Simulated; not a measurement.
# Lu2O2Cl2, PBE: a self-consistent calculation at fixed positions

Program: an electronic-structure code (development build), plane waves with its own PAW datasets. The cell is a known structure type with other elements put in, at an estimated volume. It was generated, and needn't be a real material.

## Input

Lengths are in Å, energies in eV and positions fractional. Keys for the starting density, mixing and convergence are left out.

```yaml
crystal:
  lattice:
    - [3.984482, 0.0, 0.0]
    - [0.0, 3.984482, 0.0]
    - [0.0, 0.0, 6.745413]
  atoms:
    - { symbol: Lu, position: [0.0, 0.5, 0.18] }
    - { symbol: Lu, position: [0.5, 0.0, 0.82] }
    - { symbol: O, position: [0.0, 0.0, 0.0] }
    - { symbol: O, position: [0.5, 0.5, 0.0] }
    - { symbol: Cl, position: [0.0, 0.5, 0.64] }
    - { symbol: Cl, position: [0.5, 0.0, 0.36] }
kpoints:
  mp_grid: { grid: [5, 5, 3], shift: [0.5, 0.5, 0.0] }
magnetization:
  spin_polarized: false
scf:
  occupations: { method: fermi_dirac }
  lower_state_search: "off"
hamiltonian:
  pseudopotentials: { kind: paw }
  xc: pbe
basis:
  ecutwfc: 420
```

## Result

- Free energy: -32770.8029 eV per cell, -5461.8005 eV per atom (its zero depends on the PAW datasets)
- Energy extrapolated to zero smearing: -32770.8029 eV per cell
- Valence electrons: 76
- k-points at the start of the run: 12
- Spin: not polarised

Electrons near each atom are the smooth valence density's integral over a sphere (radii in Å: Lu 1.40, O 0.95, Cl 1.28). The spheres may overlap, only waves up to 11 Å⁻¹ are summed, and the values aren't ionic charges.

| Atom | Electrons |
|---|---|
| Lu 1 | 22.75 |
| Lu 2 | 22.75 |
| O 3 | 5.67 |
| O 4 | 5.67 |
| Cl 5 | 6.24 |
| Cl 6 | 6.24 |

Long-wave Fourier components of the smooth valence density, as the integral over the cell of the density times exp(-iG·r), in electrons:

| h k l | d, Å | Re | Im |
|---|---|---|---|
| 0 0 1 | 6.745 | 23.1 | 0.00 |
| 0 1 1 | 3.431 | 0.00 | 26.8 |
| 0 1 -1 | 3.431 | 0.00 | -26.8 |
| 1 0 1 | 3.431 | 0.00 | -26.8 |
| 1 0 -1 | 3.431 | 0.00 | 26.8 |
| 0 0 2 | 3.373 | -14.9 | 0.00 |
| 1 1 0 | 2.817 | -30.7 | 0.00 |
| 1 -1 0 | 2.817 | -30.7 | 0.00 |
| 1 1 1 | 2.600 | -1.59 | 0.00 |
| 1 1 -1 | 2.600 | -1.59 | 0.00 |
| 1 -1 1 | 2.600 | -1.59 | 0.00 |
| 1 -1 -1 | 2.600 | -1.59 | 0.00 |
| 0 1 2 | 2.574 | 0.00 | 29.4 |
| 0 1 -2 | 2.574 | 0.00 | -29.4 |

This state isn't known to be the ground state.
